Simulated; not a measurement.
# Nd2Co2SiC, r2SCAN: a self-consistent calculation at fixed positions

Program: an electronic-structure code (development build), plane waves with its own PAW datasets. The cell is strained, with displaced atoms. It was generated, and needn't be a real material.

## Input

Lengths are in Å, energies in eV and positions fractional. Keys for the starting density, mixing and convergence are left out.

```yaml
crystal:
  lattice:
    - [-1.923382, 3.030969, 4.423783]
    - [3.962768, 0.038932, 0.025184]
    - [1.983023, 3.076667, -4.428414]
  atoms:
    - { symbol: Nd, position: [0.296472, 0.828204, 0.685615] }
    - { symbol: Nd, position: [0.697722, 0.217438, 0.288731] }
    - { symbol: Co, position: [0.826301, 0.55702, 0.785177] }
    - { symbol: Co, position: [0.241853, 0.475256, 0.181978] }
    - { symbol: Si, position: [0.963927, 0.9793, 0.984396] }
    - { symbol: C, position: [0.482084, 0.489142, 0.500693] }
kpoints:
  mp_grid: { grid: [4, 5, 4], shift: [0.0, 0.5, 0.0] }
magnetization:
  spin_polarized: false
scf:
  occupations: { method: fermi_dirac }
  lower_state_search: "off"
hamiltonian:
  pseudopotentials: { kind: paw }
  xc: r2scan
basis:
  ecutwfc: 500
```

## Result

- Free energy: -25840.6550 eV per cell, -4306.7758 eV per atom (its zero depends on the PAW datasets)
- Energy extrapolated to zero smearing: -25840.2842 eV per cell
- Valence electrons: 70
- k-points at the start of the run: 42
- Spin: not polarised

Electrons near each atom are the smooth valence density's integral over a sphere (radii in Å: Nd 1.40, Co 1.39, Si 1.40, C 1.06). The spheres may overlap, only waves up to 11 Å⁻¹ are summed, and the values aren't ionic charges.

| Atom | Electrons |
|---|---|
| Nd 1 | 11.57 |
| Nd 2 | 11.52 |
| Co 3 | 17.24 |
| Co 4 | 17.28 |
| Si 5 | 3.65 |
| C 6 | 3.88 |

Long-wave Fourier components of the smooth valence density, as its integral over the cell times exp(-iG·r), in electrons:

| h k l | d, Å | Re | Im |
|---|---|---|---|
| 0 0 1 | 5.035 | 2.34 | 0.76 |
| 1 0 0 | 5.027 | 0.69 | -1.59 |
| 1 0 -1 | 4.438 | 18.2 | -7.60 |
| 0 1 0 | 3.635 | -22.2 | 2.03 |
| 1 -1 -1 | 3.601 | -22.2 | 5.90 |
| 0 1 1 | 3.354 | -25.5 | 1.44 |
| 1 -1 0 | 3.294 | -10.5 | -2.08 |
| 1 0 1 | 3.053 | -4.22 | 4.38 |
| 1 1 0 | 2.689 | 0.28 | 3.27 |
| 1 0 -2 | 2.665 | 15.7 | -5.17 |
| 1 -1 -2 | 2.663 | -1.58 | 4.49 |
| 2 0 -1 | 2.661 | 11.7 | -3.10 |
| 0 1 -1 | 2.660 | 9.66 | -1.38 |
| 2 -1 -1 | 2.631 | 12.7 | 0.82 |

This state isn't known to be the ground state.
